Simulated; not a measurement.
# FeCu, PBE: a self-consistent calculation at fixed positions

Program: an electronic-structure code (development build), plane waves with its own PAW datasets. The cell is a known structure type with other elements put in, then strained and with its atoms displaced. It was generated, and needn't be a real material.

## Input

Lengths are in Å, energies in eV and positions fractional. Keys for the starting density, mixing and convergence are left out.

```yaml
crystal:
  lattice:
    - [2.794373, 0.057781, 0.014217]
    - [0.057781, 2.954053, 0.041735]
    - [0.014217, 0.041735, 2.97448]
  atoms:
    - { symbol: Fe, position: [0.511735, 0.507432, 0.48728] }
    - { symbol: Cu, position: [0.986281, 0.009825, 0.997937] }
kpoints:
  mp_grid: { grid: [6, 6, 6], shift: [0.5, 0.0, 0.5] }
magnetization:
  spin_polarized: false
scf:
  occupations: { method: fermi_dirac }
  lower_state_search: "off"
hamiltonian:
  pseudopotentials: { kind: paw }
  xc: pbe
basis:
  ecutwfc: 420
```

## Result

- Free energy: -11104.4695 eV per cell, -5552.2347 eV per atom (its zero depends on the PAW datasets)
- Energy extrapolated to zero smearing: -11104.3973 eV per cell
- Valence electrons: 35
- k-points at the start of the run: 108
- Spin: not polarised

Electrons near each atom are the smooth valence density's integral over a sphere (radii in Å: Fe 1.40, Cu 1.40). The spheres may overlap, only waves up to 11 Å⁻¹ are summed, and the values aren't ionic charges.

| Atom | Electrons |
|---|---|
| Fe 1 | 15.72 |
| Cu 2 | 18.82 |

Long-wave Fourier components of the smooth valence density, as its integral over the cell times exp(-iG·r), in electrons:

| h k l | d, Å | Re | Im |
|---|---|---|---|
| 0 0 1 | 2.974 | 3.15 | -0.72 |
| 0 1 0 | 2.951 | 3.10 | -0.36 |
| 1 0 0 | 2.793 | 3.10 | 2.02 |
| 0 1 1 | 2.124 | 20.7 | -0.28 |
| 1 1 0 | 2.070 | 20.2 | -0.75 |
| 0 1 -1 | 2.066 | 20.1 | -1.95 |
| 1 0 1 | 2.045 | 20.0 | 1.19 |
| 1 0 -1 | 2.026 | 19.8 | -0.46 |
| 1 -1 0 | 1.989 | 19.4 | 1.44 |
| 1 1 1 | 1.720 | 2.79 | 0.66 |
| 1 1 -1 | 1.679 | 2.90 | 1.48 |
| 1 -1 -1 | 1.663 | 2.71 | 2.02 |
| 1 -1 1 | 1.644 | 2.63 | 1.16 |
| 0 0 2 | 1.487 | 14.3 | 1.16 |

This state isn't known to be the ground state.
